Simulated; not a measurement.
# IrO5, a composed functional: a self-consistent calculation at fixed positions

Program: an electronic-structure code (development build), plane waves with its own PAW datasets. The system is an isolated atom, molecule or cluster in a periodic box.

## Input

Lengths are in Å, energies in eV and positions fractional. Keys for the starting density, mixing and convergence are left out.

```yaml
crystal:
  lattice:
    - [14.419299, 0.0, 0.0]
    - [0.0, 14.430902, 0.0]
    - [0.0, 0.0, 14.236089]
  atoms:
    - { symbol: Ir, position: [0.489595214, 0.498131824, 0.509514622] }
    - { symbol: O, position: [0.472795972, 0.565204769, 0.403805989] }
    - { symbol: O, position: [0.398675261, 0.491533195, 0.596194011] }
    - { symbol: O, position: [0.601324739, 0.442916982, 0.531743287] }
    - { symbol: O, position: [0.533843444, 0.601645287, 0.569194101] }
    - { symbol: O, position: [0.447001883, 0.398354713, 0.452318156] }
kpoints:
  mp_grid: { grid: [1, 1, 1], shift: [0, 0, 0] }
magnetization:
  spin_polarized: false
scf:
  occupations: { method: fermi_dirac }
hamiltonian:
  pseudopotentials: { kind: paw }
  xc: { exchange: pbe, correlation: pbe, exx: { coeff: 0.251 } }
basis:
  ecutwfc: 420
```

## Result

- Free energy: -14752.8489 eV per cell, -2458.8082 eV per atom (its zero depends on the PAW datasets)
- Valence electrons: 47
- k-points at the start of the run: 1
- Spin: not polarised

Electrons near each atom are the smooth valence density's integral over a sphere (radii in Å: Ir 1.40, O 0.95). The spheres may overlap, only waves up to 11 Å⁻¹ are summed, and the values aren't ionic charges.

| Atom | Electrons |
|---|---|
| Ir 1 | 17.47 |
| O 2 | 5.53 |
| O 3 | 5.53 |
| O 4 | 5.48 |
| O 5 | 5.48 |
| O 6 | 5.57 |

Long-wave Fourier components of the smooth valence density, as its integral over the cell times exp(-iG·r), in electrons:

| h k l | d, Å | Re | Im |
|---|---|---|---|
| 0 1 0 | 14.431 | -42.8 | -0.20 |
| 1 0 0 | 14.419 | -43.1 | -2.77 |
| 0 0 1 | 14.236 | -42.9 | 2.90 |
| 1 1 0 | 10.200 | 38.7 | 2.37 |
| 1 -1 0 | 10.200 | 39.7 | 3.07 |
| 0 1 1 | 10.135 | 38.5 | -2.20 |
| 0 1 -1 | 10.135 | 39.7 | 3.60 |
| 1 0 1 | 10.131 | 39.1 | -0.03 |
| 1 0 -1 | 10.131 | 39.7 | 4.05 |
| 1 1 1 | 8.291 | -34.8 | -0.14 |
| 1 1 -1 | 8.291 | -36.1 | -4.12 |
| 1 -1 1 | 8.291 | -36.9 | 0.30 |
| 1 -1 -1 | 8.291 | -35.7 | -3.93 |
| 0 2 0 | 7.215 | 31.9 | 0.51 |

This state isn't known to be the ground state.
